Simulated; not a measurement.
# HSiGaCa, PBE: a self-consistent calculation at fixed positions

Program: an electronic-structure code (development build), plane waves with its own PAW datasets. The cell is disordered. It was generated, and needn't be a real material.

## Input

Lengths are in Å, energies in eV and positions fractional. Keys for the starting density, mixing and convergence are left out.

```yaml
crystal:
  lattice:
    - [4.236408, -0.165575, 0.138428]
    - [-0.720557, 3.517399, -0.112022]
    - [0.935994, 0.552106, 5.186953]
  atoms:
    - { symbol: H, position: [0.669393, 0.986031, 0.106072] }
    - { symbol: Si, position: [0.387323, 0.366035, 0.158937] }
    - { symbol: Ga, position: [0.779962, 0.200818, 0.447044] }
    - { symbol: Ca, position: [0.091729, 0.770405, 0.799758] }
kpoints:
  mp_grid: { grid: [5, 5, 4], shift: [0.5, 0.0, 0.5] }
magnetization:
  spin_polarized: false
scf:
  occupations: { method: fermi_dirac }
  lower_state_search: "off"
hamiltonian:
  pseudopotentials: { kind: paw }
  xc: pbe
basis:
  ecutwfc: 420
```

## Result

- Free energy: -6251.2581 eV per cell, -1562.8145 eV per atom (its zero depends on the PAW datasets)
- Energy extrapolated to zero smearing: -6251.2397 eV per cell
- Valence electrons: 28
- k-points at the start of the run: 50
- Spin: not polarised

Electrons near each atom are the smooth valence density's integral over a sphere (radii in Å: H 0.66, Si 1.40, Ga 1.40, Ca 1.40). The spheres may overlap, only waves up to 11 Å⁻¹ are summed, and the values aren't ionic charges.

| Atom | Electrons |
|---|---|
| H 1 | 0.58 |
| Si 2 | 3.08 |
| Ga 3 | 11.92 |
| Ca 4 | 8.46 |

Long-wave Fourier components of the smooth valence density, as its integral over the cell times exp(-iG·r), in electrons:

| h k l | d, Å | Re | Im |
|---|---|---|---|
| 0 0 1 | 5.167 | -6.15 | 1.03 |
| 1 0 0 | 4.018 | 5.79 | 5.91 |
| 1 0 1 | 3.575 | 4.89 | -4.67 |
| 0 1 0 | 3.474 | 3.48 | -4.17 |
| 1 -1 0 | 3.034 | -9.58 | -0.27 |
| 0 1 1 | 3.010 | -11.0 | 9.52 |
| 1 0 -1 | 2.880 | -6.23 | -13.5 |
| 0 1 -1 | 2.770 | 5.94 | 9.23 |
| 1 -1 1 | 2.722 | 12.6 | -5.06 |
| 0 0 2 | 2.583 | 2.56 | 6.90 |
| 1 -1 -1 | 2.522 | 0.69 | -4.69 |
| 1 0 2 | 2.429 | -4.95 | 12.0 |
| 1 1 0 | 2.351 | 10.3 | 5.13 |
| 1 1 1 | 2.310 | -8.97 | 0.99 |

This state isn't known to be the ground state.
